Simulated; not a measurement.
# Mo2As4, a composed functional: a self-consistent calculation at fixed positions

Program: an electronic-structure code (development build), plane waves with its own PAW datasets. The cell is strained, with displaced atoms. It was generated, and needn't be a real material.

## Input

Lengths are in Å, energies in eV and positions fractional. Keys for the starting density, mixing and convergence are left out.

```yaml
crystal:
  lattice:
    - [0.045126, 3.361283, -0.003896]
    - [4.432003, -1.618648, 0.01864]
    - [-0.739708, 1.67832, -6.799552]
  atoms:
    - { symbol: Mo, position: [0.884854, 0.417599, 0.683888] }
    - { symbol: Mo, position: [0.145874, 0.603398, 0.286096] }
    - { symbol: As, position: [0.145578, 0.284806, 0.964716] }
    - { symbol: As, position: [0.92819, 0.738412, 0.057942] }
    - { symbol: As, position: [0.516435, 0.7914, 0.59013] }
    - { symbol: As, position: [0.362325, 0.165547, 0.313775] }
kpoints:
  mp_grid: { grid: [6, 4, 3], shift: [0.0, 0.0, 0.0] }
magnetization:
  spin_polarized: false
scf:
  occupations: { method: fermi_dirac }
  lower_state_search: "off"
hamiltonian:
  pseudopotentials: { kind: paw }
  xc: { exchange: b88, correlation: vwn5 }
basis:
  ecutwfc: 420
```

## Result

- Free energy: -29650.1406 eV per cell, -4941.6901 eV per atom (its zero depends on the PAW datasets)
- Energy extrapolated to zero smearing: -29650.0937 eV per cell
- Valence electrons: 88
- k-points at the start of the run: 38
- Spin: not polarised

Electrons near each atom are the smooth valence density's integral over a sphere (radii in Å: Mo 1.40, As 1.40). The spheres may overlap, only waves up to 11 Å⁻¹ are summed, and the values aren't ionic charges.

| Atom | Electrons |
|---|---|
| Mo 1 | 12.75 |
| Mo 2 | 13.28 |
| As 3 | 14.39 |
| As 4 | 14.67 |
| As 5 | 14.40 |
| As 6 | 14.31 |

Long-wave Fourier components of the smooth valence density, as its integral over the cell times exp(-iG·r), in electrons:

| h k l | d, Å | Re | Im |
|---|---|---|---|
| 0 0 1 | 6.795 | 1.47 | -7.82 |
| 0 1 0 | 4.424 | -11.7 | 2.74 |
| 0 1 -1 | 3.919 | -4.42 | -0.99 |
| 0 1 1 | 3.526 | -1.80 | -8.96 |
| 0 0 2 | 3.397 | 1.15 | -7.23 |
| 1 0 0 | 3.114 | 9.67 | -11.6 |
| 1 -1 1 | 3.063 | -1.02 | -9.25 |
| 1 0 1 | 3.061 | 7.02 | -2.79 |
| 1 -1 0 | 3.007 | -3.25 | -0.66 |
| 0 1 -2 | 2.858 | -15.8 | 3.87 |
| 1 0 -1 | 2.646 | 33.7 | -1.46 |
| 1 -1 2 | 2.619 | 19.3 | 14.9 |
| 0 1 2 | 2.556 | 23.2 | 9.13 |
| 1 0 2 | 2.551 | 21.1 | 2.42 |

This state isn't known to be the ground state.
